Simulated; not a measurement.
# Y2Si2O7, a composed functional: a self-consistent calculation at fixed positions

Program: an electronic-structure code (development build), plane waves with its own PAW datasets. The cell is strained, with displaced atoms. It was generated, and needn't be a real material.

## Input

Lengths are in Å, energies in eV and positions fractional. Keys for the starting density, mixing and convergence are left out.

```yaml
crystal:
  lattice:
    - [3.474741, 4.396621, -0.07375]
    - [3.442881, -4.372201, -0.059045]
    - [1.054841, 0.010988, -4.360306]
  atoms:
    - { symbol: "Y", position: [0.324941, 0.69311, 0.997814] }
    - { symbol: "Y", position: [0.665186, 0.305563, 0.002931] }
    - { symbol: Si, position: [0.207119, 0.223836, 0.587574] }
    - { symbol: Si, position: [0.810021, 0.767275, 0.396832] }
    - { symbol: O, position: [0.971243, 0.993288, 0.558135] }
    - { symbol: O, position: [0.373677, 0.381427, 0.284172] }
    - { symbol: O, position: [0.60023, 0.620053, 0.697607] }
    - { symbol: O, position: [0.387241, 0.086752, 0.800442] }
    - { symbol: O, position: [0.894916, 0.615259, 0.182667] }
    - { symbol: O, position: [0.614992, 0.926469, 0.231485] }
    - { symbol: O, position: [0.091245, 0.376809, 0.761985] }
kpoints:
  mp_grid: { grid: [4, 4, 4], shift: [0.5, 0.0, 0.0] }
magnetization:
  spin_polarized: false
scf:
  occupations: { method: fermi_dirac, width: 0.1386 }
  lower_state_search: "off"
hamiltonian:
  pseudopotentials: { kind: paw }
  xc: { exchange: { b88: 0.75, slater: 0.25 }, correlation: pbe }
basis:
  ecutwfc: 420
```

## Result

- Free energy: -12857.3763 eV per cell, -1168.8524 eV per atom (its zero depends on the PAW datasets)
- Energy extrapolated to zero smearing: -12857.3763 eV per cell
- Valence electrons: 72
- k-points at the start of the run: 32
- Spin: not polarised

Electrons near each atom are the smooth valence density's integral over a sphere (radii in Å: Y 1.40, Si 1.40, O 0.95). The spheres may overlap, only waves up to 11 Å⁻¹ are summed, and the values aren't ionic charges.

| Atom | Electrons |
|---|---|
| Y 1 | 9.27 |
| Y 2 | 9.32 |
| Si 3 | 8.38 |
| Si 4 | 7.49 |
| O 5 | 5.89 |
| O 6 | 6.03 |
| O 7 | 5.96 |
| O 8 | 5.85 |
| O 9 | 5.98 |
| O 10 | 5.81 |
| O 11 | 6.00 |

Long-wave Fourier components of the smooth valence density, as the integral over the cell of the density times exp(-iG·r), in electrons:

| h k l | d, Å | Re | Im |
|---|---|---|---|
| 1 0 0 | 5.336 | -8.75 | 0.46 |
| 0 1 0 | 5.304 | -6.00 | -0.40 |
| 1 -1 0 | 4.384 | 4.36 | 1.04 |
| 0 0 1 | 4.339 | 8.56 | 1.87 |
| 1 0 1 | 3.764 | -2.07 | 1.37 |
| 0 1 1 | 3.744 | -1.36 | 1.46 |
| 1 1 0 | 3.346 | -4.01 | 1.42 |
| 1 -1 1 | 3.089 | -17.8 | -1.82 |
| 1 -1 -1 | 3.079 | -15.4 | -4.91 |
| 1 0 -1 | 3.073 | -13.9 | -2.49 |
| 0 1 -1 | 3.072 | -11.6 | -1.29 |
| 1 1 1 | 3.050 | 15.5 | 1.96 |
| 2 -1 0 | 2.685 | 7.58 | 0.79 |
| 1 -2 0 | 2.672 | 3.58 | 0.20 |

This state isn't known to be the ground state.
